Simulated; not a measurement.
# Au2InLu, PBE: a self-consistent calculation at fixed positions

Program: an electronic-structure code (development build), plane waves with its own PAW datasets. The cell is strained, with displaced atoms. It was generated, and needn't be a real material.

## Input

Lengths are in Å, energies in eV and positions fractional. Keys for the starting density, mixing and convergence are left out.

```yaml
crystal:
  lattice:
    - [0.012263, 3.461248, 3.44546]
    - [3.543845, -0.03703, 3.494753]
    - [3.517279, 3.483975, -0.010465]
  atoms:
    - { symbol: Au, position: [0.26536, 0.221012, 0.264492] }
    - { symbol: Au, position: [0.737006, 0.763828, 0.764411] }
    - { symbol: In, position: [0.028967, 0.972413, 0.982942] }
    - { symbol: Lu, position: [0.485458, 0.493566, 0.520869] }
kpoints:
  mp_grid: { grid: [5, 5, 5], shift: [0.0, 0.5, 0.5] }
magnetization:
  spin_polarized: false
scf:
  occupations: { method: fermi_dirac, width: 0.0358 }
  lower_state_search: "off"
hamiltonian:
  pseudopotentials: { kind: paw }
  xc: pbe
basis:
  ecutwfc: 420
```

## Result

- Free energy: -46631.4789 eV per cell, -11657.8697 eV per atom (its zero depends on the PAW datasets)
- Energy extrapolated to zero smearing: -46631.4758 eV per cell
- Valence electrons: 76
- k-points at the start of the run: 63
- Spin: not polarised

Electrons near each atom are the smooth valence density's integral over a sphere (radii in Å: Au 1.40, In 1.40, Lu 1.40). The spheres may overlap, only waves up to 11 Å⁻¹ are summed, and the values aren't ionic charges.

| Atom | Electrons |
|---|---|
| Au 1 | 17.86 |
| Au 2 | 17.87 |
| In 3 | 11.45 |
| Lu 4 | 22.81 |

Long-wave Fourier components of the smooth valence density, as its integral over the cell times exp(-iG·r), in electrons:

| h k l | d, Å | Re | Im |
|---|---|---|---|
| 0 1 0 | 4.081 | -6.69 | 1.01 |
| 0 0 1 | 4.040 | -10.3 | 3.59 |
| 1 1 1 | 4.024 | -11.7 | 0.97 |
| 1 0 0 | 4.005 | -13.0 | -3.47 |
| 0 1 1 | 3.524 | 0.49 | 1.81 |
| 1 0 1 | 3.491 | 0.85 | 1.21 |
| 1 1 0 | 3.475 | 0.56 | 1.32 |
| 1 2 1 | 2.488 | 40.1 | 2.23 |
| 1 -1 0 | 2.485 | 39.7 | -2.43 |
| 0 1 -1 | 2.484 | 40.0 | 5.62 |
| 1 1 2 | 2.475 | 40.0 | -3.40 |
| 1 0 -1 | 2.461 | 39.4 | 3.13 |
| 2 1 1 | 2.442 | 39.7 | -0.23 |
| 0 2 1 | 2.133 | -12.8 | 2.94 |

This state isn't known to be the ground state.
